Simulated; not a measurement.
# Hg2I4, r2SCAN: a self-consistent calculation at fixed positions

Program: an electronic-structure code (development build), plane waves with its own PAW datasets. The cell is a known structure type with other elements put in, then strained and with its atoms displaced. It was generated, and needn't be a real material.

## Input

Lengths are in Å, energies in eV and positions fractional. Keys for the starting density, mixing and convergence are left out.

```yaml
crystal:
  lattice:
    - [4.17348, -0.029659, 0.009594]
    - [-2.112425, 3.640236, 0.035639]
    - [0.03093, 0.150536, 13.898636]
  atoms:
    - { symbol: Hg, position: [0.344532, 0.677375, 0.985304] }
    - { symbol: Hg, position: [0.71208, 0.446863, 0.493161] }
    - { symbol: I, position: [0.338959, 0.687748, 0.368386] }
    - { symbol: I, position: [0.637531, 0.367844, 0.866677] }
    - { symbol: I, position: [0.048045, 0.985116, 0.652703] }
    - { symbol: I, position: [0.021964, 0.071958, 0.116431] }
kpoints:
  mp_grid: { grid: [5, 5, 2], shift: [0.0, 0.0, 0.5] }
magnetization:
  spin_polarized: false
scf:
  occupations: { method: fermi_dirac, width: 0.1281 }
  lower_state_search: "off"
hamiltonian:
  pseudopotentials: { kind: paw }
  xc: r2scan
basis:
  ecutwfc: 500
```

## Result

- Free energy: -57768.9899 eV per cell, -9628.1650 eV per atom (its zero depends on the PAW datasets)
- Energy extrapolated to zero smearing: -57768.9849 eV per cell
- Valence electrons: 108
- k-points at the start of the run: 25
- Spin: not polarised

Electrons near each atom are the smooth valence density's integral over a sphere (radii in Å: Hg 1.40, I 1.40). The spheres may overlap, only waves up to 11 Å⁻¹ are summed, and the values aren't ionic charges.

| Atom | Electrons |
|---|---|
| Hg 1 | 18.51 |
| Hg 2 | 18.43 |
| I 3 | 15.07 |
| I 4 | 15.10 |
| I 5 | 15.03 |
| I 6 | 15.09 |

Long-wave Fourier components of the smooth valence density, as the integral over the cell of the density times exp(-iG·r), in electrons:

| h k l | d, Å | Re | Im |
|---|---|---|---|
| 0 0 1 | 13.896 | 2.61 | 3.59 |
| 0 0 2 | 6.948 | 29.3 | 5.59 |
| 0 0 3 | 4.632 | 4.41 | -5.34 |
| 1 -1 0 | 3.639 | 5.17 | -4.80 |
| 0 1 0 | 3.624 | -9.93 | 6.25 |
| 1 0 0 | 3.595 | -2.39 | -4.06 |
| 1 -1 -1 | 3.526 | -19.5 | 12.7 |
| 0 1 1 | 3.526 | 14.4 | -0.15 |
| 1 -1 1 | 3.514 | 19.5 | 21.8 |
| 1 0 1 | 3.493 | -13.3 | -12.2 |
| 0 1 -1 | 3.488 | -2.40 | 0.03 |
| 0 0 4 | 3.474 | -15.5 | 8.08 |
| 1 0 -1 | 3.467 | 6.89 | -11.6 |
| 0 1 2 | 3.243 | -27.3 | -26.7 |

This state isn't known to be the ground state.
